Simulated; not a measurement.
# Nb2Cr6, PBE with spin-orbit coupling: a self-consistent calculation at fixed positions

Program: an electronic-structure code (development build), plane waves with its own PAW datasets. The cell is a known structure type with other elements put in, at an estimated volume. It was generated, and needn't be a real material.

## Input

Lengths are in Å, energies in eV and positions fractional. Keys for the starting density, mixing and convergence are left out.

```yaml
crystal:
  lattice:
    - [0.0, 7.497428, 0.0]
    - [3.748714, 0.0, 0.0]
    - [1.874357, 1.874357, -3.855267]
  atoms:
    - { symbol: Nb, position: [0.0, 0.0, 0.0], spin: 1, spin_axis: [0.40062, 0.40062, -0.82402] }
    - { symbol: Nb, position: [0.5, 0.0, 0.0], spin: 1, spin_axis: [0.40062, 0.40062, -0.82402] }
    - { symbol: Cr, position: [0.375, 0.25, 0.5], spin: 3, spin_axis: [0.40062, 0.40062, -0.82402] }
    - { symbol: Cr, position: [0.875, 0.25, 0.5], spin: 3, spin_axis: [0.40062, 0.40062, -0.82402] }
    - { symbol: Cr, position: [0.125, 0.75, 0.5], spin: 3, spin_axis: [0.40062, 0.40062, -0.82402] }
    - { symbol: Cr, position: [0.625, 0.75, 0.5], spin: 3, spin_axis: [0.40062, 0.40062, -0.82402] }
    - { symbol: Cr, position: [0.25, 0.5, 0.0], spin: 3, spin_axis: [0.40062, 0.40062, -0.82402] }
    - { symbol: Cr, position: [0.75, 0.5, 0.0], spin: 3, spin_axis: [0.40062, 0.40062, -0.82402] }
kpoints:
  mp_grid: { grid: [3, 5, 5], shift: [0.0, 0.0, 0.5] }
magnetization:
  noncollinear: true
  spin_orbit: true
scf:
  occupations: { method: fermi_dirac }
hamiltonian:
  pseudopotentials: { kind: paw_fr }
  xc: pbe
basis:
  ecutwfc: 420
```

## Result

- Free energy: -29370.0102 eV per cell, -3671.2513 eV per atom (its zero depends on the PAW datasets)
- Energy extrapolated to zero smearing: -29369.7643 eV per cell
- Valence electrons: 110
- k-points at the start of the run: 38
- Spin: spinor wavefunctions
- Total spin moment of the cell: about (0.0, 0.0, 0.0) μB

Electrons near each atom are the smooth valence density's integral over a sphere (radii in Å: Nb 1.40, Cr 1.40). The spheres may overlap, only waves up to 11 Å⁻¹ are summed, and the values aren't ionic charges. The spin moments are the program's own, under a smooth weight round each atom that overlaps its neighbours', so an atom can show some of a neighbour's spin and they needn't add up to the total.

| Atom | Electrons | Spin moment (x, y, z), μB |
|---|---|---|
| Nb 1 | 11.72 | 0.00, 0.00, 0.00 |
| Nb 2 | 11.72 | 0.00, 0.00, 0.00 |
| Cr 3 | 13.71 | 0.01, 0.01, -0.01 |
| Cr 4 | 13.71 | 0.01, 0.01, -0.01 |
| Cr 5 | 13.71 | 0.01, 0.01, -0.01 |
| Cr 6 | 13.71 | 0.01, 0.01, -0.01 |
| Cr 7 | 13.74 | -0.01, -0.01, 0.02 |
| Cr 8 | 13.74 | -0.01, -0.01, 0.02 |

Long-wave Fourier components of the smooth valence density, as its integral over the cell times exp(-iG·r), in electrons:

| h k l | d, Å | Re | Im |
|---|---|---|---|
| 0 0 1 | 3.855 | -4.43 | 0.00 |
| 0 1 0 | 3.371 | -4.86 | 0.00 |
| 0 1 1 | 3.371 | -4.86 | 0.00 |
| 2 0 0 | 3.371 | -4.86 | 0.00 |
| 2 0 1 | 3.371 | -4.86 | 0.00 |
| 2 1 1 | 2.651 | -5.45 | 0.00 |
| 2 -1 0 | 2.651 | -5.45 | 0.00 |
| 2 1 0 | 2.184 | 51.8 | 0.00 |
| 2 1 2 | 2.184 | 51.8 | 0.00 |
| 2 -1 1 | 2.184 | 51.8 | 0.00 |
| 2 -1 -1 | 2.184 | 51.8 | 0.00 |
| 0 1 2 | 2.120 | -5.70 | 0.00 |
| 0 1 -1 | 2.120 | -5.70 | 0.00 |
| 2 0 2 | 2.120 | -5.70 | 0.00 |

This state isn't known to be the ground state.
